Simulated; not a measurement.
# TmSnNi, PBE +U: a self-consistent calculation at fixed positions

Program: an electronic-structure code (development build), plane waves with its own PAW datasets. The cell is a known structure type with other elements put in, then strained and with its atoms displaced. It was generated, and needn't be a real material.

## Input

Lengths are in Å, energies in eV and positions fractional. Keys for the starting density, mixing and convergence are left out.

```yaml
crystal:
  lattice:
    - [-0.050007, 3.185402, 3.24153]
    - [3.147667, -0.040962, 3.232484]
    - [3.078213, 3.106904, 0.028492]
  atoms:
    - { symbol: Tm, position: [0.176247, 0.233111, 0.331173], spin: 2.0 }
    - { symbol: Sn, position: [0.504866, 0.53001, 0.517069] }
    - { symbol: Ni, position: [0.99591, 0.04203, 0.02531], spin: 2.0 }
kpoints:
  mp_grid: { grid: [5, 5, 5], shift: [0.0, 0.5, 0.0] }
magnetization:
  spin_polarized: true
scf:
  occupations: { method: fermi_dirac }
hamiltonian:
  pseudopotentials: { kind: paw }
  xc: pbe
  hubbard:
    projectors: all-electron-ortho-atomic
    sites:
      - { species: Ni, l: d, u: 5.48, j: 0.96 }
      - { species: Tm, l: f, u: 6.29, j: 0.65 }
basis:
  ecutwfc: 420
```

## Result

- Free energy: -24770.7731 eV per cell, -8256.9244 eV per atom (its zero depends on the PAW datasets)
- Energy extrapolated to zero smearing: -24770.7398 eV per cell
- Valence electrons: 55
- k-points at the start of the run: 63
- Spin: collinear
- Total spin moment of the cell: about 2.9 μB

Electrons near each atom are the smooth valence density's integral over a sphere (radii in Å: Tm 1.40, Sn 1.40, Ni 1.38). The spheres may overlap, only waves up to 11 Å⁻¹ are summed, and the values aren't ionic charges. The spin moments are the program's own, from other spheres that don't overlap.

| Atom | Electrons | Spin moment, μB |
|---|---|---|
| Tm 1 | 21.19 | 1.95 |
| Sn 2 | 12.61 | 0.01 |
| Ni 3 | 17.46 | 0.92 |

Long-wave Fourier components of the smooth valence density, as its integral over the cell times exp(-iG·r), in electrons:

| h k l | d, Å | Re | Im |
|---|---|---|---|
| 1 0 0 | 3.720 | 13.0 | -14.9 |
| 0 1 0 | 3.706 | 6.76 | -19.3 |
| 1 1 1 | 3.640 | 3.53 | 14.5 |
| 0 0 1 | 3.598 | -3.26 | -16.2 |
| 1 1 0 | 3.223 | 8.44 | -14.0 |
| 1 0 1 | 3.165 | 6.16 | -2.28 |
| 0 1 1 | 3.136 | 6.01 | -1.87 |
| 2 1 1 | 2.272 | 27.6 | 0.04 |
| 1 -1 0 | 2.271 | 29.0 | 8.72 |
| 1 2 1 | 2.255 | 26.9 | -7.98 |
| 0 1 -1 | 2.245 | 27.8 | 5.63 |
| 1 0 -1 | 2.240 | 24.4 | 13.0 |
| 1 1 2 | 2.187 | 26.0 | -13.8 |
| 2 1 0 | 1.945 | -4.24 | 4.72 |

This state isn't known to be the ground state. An open f shell has many self-consistent states, and a run often ends in a higher one.
